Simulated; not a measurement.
# Rh8Ho4, PBE: a self-consistent calculation at fixed positions

Program: an electronic-structure code (development build), plane waves with its own PAW datasets. The cell matches entry 1522391 of the Crystallography Open Database, at 0.983 times its volume per atom.

## Input

Lengths are in Å, energies in eV and positions fractional. Keys for the starting density, mixing and convergence are left out.

```yaml
crystal:
  lattice:
    - [3.6910605, 3.6910605, 7.382121]
    - [7.382121, 3.6910605, 3.6910605]
    - [3.6910605, 7.382121, 3.6910605]
  atoms:
    - { symbol: Rh, position: [0.3125, 0.3125, 0.3125], spin: 1.0 }
    - { symbol: Rh, position: [0.8125, 0.8125, 0.8125], spin: 1.0 }
    - { symbol: Rh, position: [0.0625, 0.5625, 0.0625], spin: 1.0 }
    - { symbol: Rh, position: [0.5625, 0.0625, 0.5625], spin: 1.0 }
    - { symbol: Rh, position: [0.0625, 0.5625, 0.5625], spin: 1.0 }
    - { symbol: Rh, position: [0.5625, 0.0625, 0.0625], spin: 1.0 }
    - { symbol: Rh, position: [0.0625, 0.0625, 0.5625], spin: 1.0 }
    - { symbol: Rh, position: [0.5625, 0.5625, 0.0625], spin: 1.0 }
    - { symbol: Ho, position: [0.0, 0.0, 0.0], spin: 4.0 }
    - { symbol: Ho, position: [0.5, 0.5, 0.5], spin: 4.0 }
    - { symbol: Ho, position: [0.125, 0.125, 0.125], spin: 4.0 }
    - { symbol: Ho, position: [0.625, 0.625, 0.625], spin: 4.0 }
kpoints:
  mp_grid: { grid: [4, 4, 4], shift: [0.5, 0.5, 0.5] }
magnetization:
  spin_polarized: true
scf:
  occupations: { method: cold, width: 0.2355 }
hamiltonian:
  pseudopotentials: { kind: paw }
  xc: pbe
basis:
  ecutwfc: 420
```

## Result

- Free energy: -96507.5960 eV per cell, -8042.2997 eV per atom (its zero depends on the PAW datasets)
- Energy extrapolated to zero smearing: -96507.5881 eV per cell
- Valence electrons: 220
- k-points at the start of the run: 32 (the crystal's symmetry wasn't imposed)
- Spin: collinear

Electrons near each atom are the smooth valence density's integral over a sphere (radii in Å: Rh 1.40, Ho 1.40). The spheres may overlap, only waves up to 11 Å⁻¹ are summed, and the values aren't ionic charges. The spin moments are the program's own, from other spheres that don't overlap.

| Atom | Electrons | Spin moment, μB |
|---|---|---|
| Rh 1 | 16.51 | 0.03 |
| Rh 2 | 16.51 | 0.02 |
| Rh 3 | 16.51 | 0.04 |
| Rh 4 | 16.51 | 0.04 |
| Rh 5 | 16.52 | 0.03 |
| Rh 6 | 16.52 | 0.03 |
| Rh 7 | 16.51 | 0.04 |
| Rh 8 | 16.51 | 0.04 |
| Ho 9 | 19.00 | 3.73 |
| Ho 10 | 19.00 | 3.73 |
| Ho 11 | 19.00 | 3.73 |
| Ho 12 | 19.00 | 3.73 |

Long-wave Fourier components of the smooth valence density, as its integral over the cell times exp(-iG·r), in electrons:

| h k l | d, Å | Re | Im |
|---|---|---|---|
| 0 1 1 | 4.262 | -5.09 | 5.09 |
| 1 1 0 | 4.262 | -5.10 | 5.09 |
| 1 0 1 | 4.262 | -5.09 | 5.09 |
| 2 2 2 | 4.262 | -5.10 | -5.10 |
| 1 0 -1 | 2.610 | 48.3 | 0.00 |
| 1 -1 0 | 2.610 | 48.3 | 0.00 |
| 3 3 2 | 2.610 | 48.3 | 0.00 |
| 0 1 -1 | 2.610 | 48.3 | 0.00 |
| 3 2 3 | 2.610 | 48.3 | 0.00 |
| 2 3 3 | 2.610 | 48.3 | 0.00 |
| 2 0 0 | 2.226 | 43.0 | -43.0 |
| 3 2 1 | 2.226 | 43.0 | 43.0 |
| 4 3 3 | 2.226 | 43.0 | -43.0 |
| 0 0 2 | 2.226 | 43.0 | -43.0 |

This state isn't known to be the ground state. An open f shell has many self-consistent states, and a run often ends in a higher one.
